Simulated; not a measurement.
# S4Cs2Fe2, r2SCAN: a self-consistent calculation at fixed positions

Program: an electronic-structure code (development build), plane waves with its own PAW datasets. The cell matches entry 1534325 of the Crystallography Open Database, at 0.964 times its volume per atom.

## Input

Lengths are in Å, energies in eV and positions fractional. Keys for the starting density, mixing and convergence are left out.

```yaml
crystal:
  lattice:
    - [-3.52171913, 5.88764265, 2.67709926]
    - [3.52171913, -5.88764265, 2.67709926]
    - [3.52171913, 5.88764265, -2.67709926]
  atoms:
    - { symbol: S, position: [0.0, 0.244, 0.244] }
    - { symbol: S, position: [0.0, 0.756, 0.756] }
    - { symbol: Cs, position: [0.329, 0.0, 0.329] }
    - { symbol: Cs, position: [0.671, 0.0, 0.671] }
    - { symbol: Fe, position: [0.242, 0.242, 0.0] }
    - { symbol: Fe, position: [0.758, 0.758, 0.0] }
    - { symbol: S, position: [0.651, 0.5, 0.151] }
    - { symbol: S, position: [0.349, 0.5, 0.849] }
kpoints:
  mp_grid: { grid: [4, 4, 3], shift: [0.5, 0.0, 0.0] }
magnetization:
  spin_polarized: true
scf:
  occupations: { method: gaussian, width: 0.0372 }
hamiltonian:
  pseudopotentials: { kind: paw }
  xc: r2scan
basis:
  ecutwfc: 500
```

## Result

- Free energy: -23975.4941 eV per cell, -2996.9368 eV per atom (its zero depends on the PAW datasets)
- Energy extrapolated to zero smearing: -23975.4941 eV per cell
- Valence electrons: 74
- k-points at the start of the run: 24 (the crystal's symmetry wasn't imposed)
- Spin: collinear
- Total spin moment of the cell: about 0.0 μB

Electrons near each atom are the smooth valence density's integral over a sphere (radii in Å: S 1.32, Cs 1.40, Fe 1.40). The spheres may overlap, only waves up to 11 Å⁻¹ are summed, and the values aren't ionic charges. The spin moments are the program's own, from other spheres that don't overlap.

| Atom | Electrons | Spin moment, μB |
|---|---|---|
| S 1 | 5.50 | 0.00 |
| S 2 | 5.50 | 0.00 |
| Cs 3 | 6.69 | 0.00 |
| Cs 4 | 6.69 | 0.00 |
| Fe 5 | 16.02 | -3.12 |
| Fe 6 | 16.02 | 3.12 |
| S 7 | 5.43 | 0.00 |
| S 8 | 5.43 | 0.00 |

Long-wave Fourier components of the smooth valence density, as its integral over the cell times exp(-iG·r), in electrons:

| h k l | d, Å | Re | Im |
|---|---|---|---|
| 0 0 1 | 6.045 | 28.8 | 0.00 |
| 1 -1 0 | 6.045 | 28.8 | 0.00 |
| 1 -1 1 | 5.888 | 28.3 | 0.00 |
| 0 1 -1 | 4.874 | -0.28 | 0.00 |
| 1 0 0 | 4.874 | -0.28 | 0.00 |
| 1 0 -1 | 4.263 | 3.43 | 0.00 |
| 0 1 0 | 4.263 | 3.43 | 0.00 |
| 1 -1 -1 | 3.522 | 32.2 | 0.00 |
| 0 1 -2 | 3.453 | -0.57 | 0.00 |
| 1 0 1 | 3.453 | -0.57 | 0.00 |
| 2 -1 0 | 3.453 | -0.57 | 0.00 |
| 1 -2 1 | 3.453 | -0.57 | 0.00 |
| 1 -1 2 | 3.429 | 25.8 | 0.00 |
| 2 -2 1 | 3.429 | 25.8 | 0.00 |

This state isn't known to be the ground state.
